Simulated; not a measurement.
# Cl2O5Sr3Co2F, PBE +U: a self-consistent calculation at fixed positions

Program: an electronic-structure code (development build), plane waves with its own PAW datasets. The cell is a crystal's, with a point defect. It was generated, and needn't be a real material.

## Input

Lengths are in Å, energies in eV and positions fractional. Keys for the starting density, mixing and convergence are left out.

```yaml
crystal:
  lattice:
    - [-0.040043, 3.888771, 0.026268]
    - [4.155012, -0.040043, -0.1174]
    - [2.417553, 1.843799, -12.706273]
  atoms:
    - { symbol: Cl, position: [0.310779, 0.288952, 0.404423] }
    - { symbol: Cl, position: [0.705107, 0.652929, 0.593686] }
    - { symbol: O, position: [0.518949, 0.533547, 0.002732] }
    - { symbol: Sr, position: [0.977716, 0.017624, 0.012429] }
    - { symbol: Sr, position: [0.159683, 0.138124, 0.691823] }
    - { symbol: Sr, position: [0.850506, 0.869718, 0.307559] }
    - { symbol: Co, position: [0.405122, 0.434386, 0.165447] }
    - { symbol: Co, position: [0.573731, 0.540997, 0.843705] }
    - { symbol: O, position: [0.08528, 0.56014, 0.828371] }
    - { symbol: O, position: [0.625317, 0.061254, 0.82208] }
    - { symbol: O, position: [0.87211, 0.382214, 0.162867] }
    - { symbol: O, position: [0.433818, 0.924386, 0.196721] }
    - { symbol: F, position: [0.867728, 0.192088, 0.487263] }
  symmetry: { detect: false, time_reversal: true }
kpoints:
  mp_grid: { grid: [5, 5, 2], shift: [0.5, 0.5, 0.0] }
magnetization:
  spin_polarized: true
scf:
  occupations: { method: fermi_dirac, width: 0.0996 }
  lower_state_search: "off"
hamiltonian:
  pseudopotentials: { kind: paw }
  xc: pbe
  hubbard:
    projectors: all-electron-ortho-atomic
    sites: [{ species: Co, l: d, u_eff: 1.7 }]
total_charge: -1
basis:
  ecutwfc: 420
```

## Result

- Free energy: -26685.4330 eV per cell, -2052.7256 eV per atom (its zero depends on the PAW datasets)
- Energy extrapolated to zero smearing: -26685.3688 eV per cell
- Valence electrons: 116
- k-points at the start of the run: 26
- Spin: collinear
- Total spin moment of the cell: about 1.0 μB

Electrons near each atom are the smooth valence density's integral over a sphere (radii in Å: Cl 1.28, O 0.95, Sr 1.40, Co 1.39, F 0.96). The spheres may overlap, only waves up to 11 Å⁻¹ are summed, and the values aren't ionic charges. The spin moments are the program's own, from other spheres that don't overlap.

| Atom | Electrons | Spin moment, μB |
|---|---|---|
| Cl 1 | 6.36 | 0.16 |
| Cl 2 | 6.29 | 0.04 |
| O 3 | 5.60 | 0.04 |
| Sr 4 | 7.98 | 0.00 |
| Sr 5 | 8.06 | 0.00 |
| Sr 6 | 8.16 | 0.00 |
| Co 7 | 16.81 | -2.06 |
| Co 8 | 16.69 | 2.31 |
| O 9 | 5.64 | 0.17 |
| O 10 | 5.61 | 0.06 |
| O 11 | 5.68 | -0.06 |
| O 12 | 5.65 | -0.04 |
| F 13 | 6.70 | 0.28 |

Long-wave Fourier components of the smooth valence density, as its integral over the cell times exp(-iG·r), in electrons:

| h k l | d, Å | Re | Im |
|---|---|---|---|
| 0 0 1 | 12.645 | 18.7 | -2.07 |
| 0 0 2 | 6.322 | -14.7 | 0.99 |
| 0 0 3 | 4.215 | -29.4 | 0.26 |
| 0 1 1 | 4.132 | -20.7 | 2.00 |
| 0 1 0 | 4.058 | -18.1 | -9.43 |
| 1 0 0 | 3.850 | -15.6 | 7.02 |
| 1 0 1 | 3.836 | -21.8 | -1.21 |
| 0 1 2 | 3.809 | -2.51 | -3.62 |
| 0 1 -1 | 3.642 | -10.1 | 7.45 |
| 1 0 -1 | 3.547 | -7.87 | -2.96 |
| 1 0 2 | 3.514 | 0.57 | 5.39 |
| 0 1 3 | 3.301 | 13.5 | 5.78 |
| 0 0 4 | 3.161 | -9.82 | 1.05 |
| 0 1 -2 | 3.123 | 11.2 | -3.70 |

This state isn't known to be the ground state.
